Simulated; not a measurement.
# Cs2Lu2Se4, PBE: a self-consistent calculation at fixed positions

Program: an electronic-structure code (development build), plane waves with its own PAW datasets. The cell is a known structure type with other elements put in, then strained and with its atoms displaced. It was generated, and needn't be a real material.

## Input

Lengths are in Å, energies in eV and positions fractional. Keys for the starting density, mixing and convergence are left out.

```yaml
crystal:
  lattice:
    - [2.147076, 3.565112, 0.155129]
    - [-2.005124, 3.483156, 0.029112]
    - [0.500805, 0.422733, 16.585384]
  atoms:
    - { symbol: Cs, position: [0.362001, 0.278848, 0.245235] }
    - { symbol: Cs, position: [0.704057, 0.697001, 0.734042] }
    - { symbol: Lu, position: [0.014439, 0.948859, 0.010277] }
    - { symbol: Lu, position: [0.960257, 0.026836, 0.509096] }
    - { symbol: Se, position: [0.285796, 0.332061, 0.589231] }
    - { symbol: Se, position: [0.701941, 0.64927, 0.10112] }
    - { symbol: Se, position: [0.29736, 0.319242, 0.921597] }
    - { symbol: Se, position: [0.652549, 0.687488, 0.409969] }
kpoints:
  mp_grid: { grid: [5, 5, 1], shift: [0.5, 0.0, 0.5] }
magnetization:
  spin_polarized: false
scf:
  occupations: { method: fermi_dirac }
  lower_state_search: "off"
hamiltonian:
  pseudopotentials: { kind: paw }
  xc: pbe
basis:
  ecutwfc: 420
```

## Result

- Free energy: -62694.7956 eV per cell, -7836.8495 eV per atom (its zero depends on the PAW datasets)
- Energy extrapolated to zero smearing: -62694.7955 eV per cell
- Valence electrons: 132
- k-points at the start of the run: 13
- Spin: not polarised

Electrons near each atom are the smooth valence density's integral over a sphere (radii in Å: Cs 1.40, Lu 1.40, Se 1.40). The spheres may overlap, only waves up to 11 Å⁻¹ are summed, and the values aren't ionic charges.

| Atom | Electrons |
|---|---|
| Cs 1 | 6.72 |
| Cs 2 | 6.73 |
| Lu 3 | 22.93 |
| Lu 4 | 22.85 |
| Se 5 | 15.27 |
| Se 6 | 15.21 |
| Se 7 | 15.16 |
| Se 8 | 15.07 |

Long-wave Fourier components of the smooth valence density, as its integral over the cell times exp(-iG·r), in electrons:

| h k l | d, Å | Re | Im |
|---|---|---|---|
| 0 0 1 | 16.547 | -0.67 | -2.23 |
| 0 0 2 | 8.273 | 57.5 | -9.33 |
| 0 0 3 | 5.516 | 1.17 | 0.55 |
| 0 0 4 | 4.137 | 15.6 | -2.63 |
| 1 0 0 | 3.631 | 16.2 | 1.81 |
| 1 0 1 | 3.606 | 19.5 | -1.98 |
| 1 1 0 | 3.519 | -0.62 | 2.85 |
| 0 1 0 | 3.514 | 11.2 | 2.03 |
| 1 0 -1 | 3.491 | -14.0 | -9.93 |
| 1 1 1 | 3.477 | -14.6 | 1.98 |
| 0 1 -1 | 3.455 | -17.3 | 5.70 |
| 1 0 2 | 3.424 | 34.4 | -8.96 |
| 0 1 1 | 3.420 | 13.5 | 6.64 |
| 1 1 -1 | 3.407 | 12.8 | 5.99 |

This state isn't known to be the ground state.
